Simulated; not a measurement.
# O2Pa2Br6, PBE: a self-consistent calculation at fixed positions

Program: an electronic-structure code (development build), plane waves with its own PAW datasets. The cell is disordered. It was generated, and needn't be a real material.

## Input

Lengths are in Å, energies in eV and positions fractional. Keys for the starting density, mixing and convergence are left out.

```yaml
crystal:
  lattice:
    - [6.496881, 0.333397, 0.355589]
    - [-0.868527, 6.271102, -0.124725]
    - [0.536142, 1.35838, 7.09534]
  atoms:
    - { symbol: O, position: [0.200626, 0.498726, 0.816316] }
    - { symbol: O, position: [0.889717, 0.501822, 0.640862] }
    - { symbol: Pa, position: [0.645716, 0.583786, 0.015296] }
    - { symbol: Pa, position: [0.564111, 0.791266, 0.495002] }
    - { symbol: Br, position: [0.080913, 0.762259, 0.304141] }
    - { symbol: Br, position: [0.862914, 0.151684, 0.881972] }
    - { symbol: Br, position: [0.214694, 0.196649, 0.09087] }
    - { symbol: Br, position: [0.936121, 0.219646, 0.436515] }
    - { symbol: Br, position: [0.380277, 0.28383, 0.434368] }
    - { symbol: Br, position: [0.068764, 0.852626, 0.689458] }
kpoints:
  mp_grid: { grid: [3, 3, 3], shift: [0.5, 0.0, 0.0] }
magnetization:
  spin_polarized: false
scf:
  occupations: { method: fermi_dirac }
  lower_state_search: "off"
hamiltonian:
  pseudopotentials: { kind: paw }
  xc: pbe
basis:
  ecutwfc: 420
```

## Result

- Free energy: -45120.7369 eV per cell, -4512.0737 eV per atom (its zero depends on the PAW datasets)
- Energy extrapolated to zero smearing: -45120.3423 eV per cell
- Valence electrons: 80
- k-points at the start of the run: 14
- Spin: not polarised

Electrons near each atom are the smooth valence density's integral over a sphere (radii in Å: O 0.95, Pa 1.40, Br 1.40). The spheres may overlap, only waves up to 11 Å⁻¹ are summed, and the values aren't ionic charges.

| Atom | Electrons |
|---|---|
| O 1 | 5.25 |
| O 2 | 5.29 |
| Pa 3 | 9.44 |
| Pa 4 | 9.44 |
| Br 5 | 5.97 |
| Br 6 | 5.94 |
| Br 7 | 5.91 |
| Br 8 | 5.94 |
| Br 9 | 6.00 |
| Br 10 | 5.93 |

Long-wave Fourier components of the smooth valence density, as its integral over the cell times exp(-iG·r), in electrons:

| h k l | d, Å | Re | Im |
|---|---|---|---|
| 0 0 1 | 7.071 | -7.09 | 4.44 |
| 1 0 0 | 6.414 | 7.46 | 1.71 |
| 0 1 0 | 6.216 | -8.37 | 3.20 |
| 1 0 1 | 5.160 | -3.52 | 7.55 |
| 0 1 1 | 5.121 | -7.75 | -10.2 |
| 1 -1 0 | 4.734 | 8.64 | 3.57 |
| 1 0 -1 | 4.426 | 2.88 | -6.23 |
| 0 1 -1 | 4.318 | -3.01 | 0.60 |
| 1 1 0 | 4.235 | -1.88 | -7.89 |
| 1 1 1 | 4.040 | 2.61 | -0.02 |
| 1 -1 -1 | 3.965 | 11.8 | 5.08 |
| 1 -1 1 | 3.903 | 3.60 | -7.82 |
| 0 0 2 | 3.535 | 8.84 | 3.63 |
| 1 1 -1 | 3.329 | 5.92 | -1.29 |

This state isn't known to be the ground state.
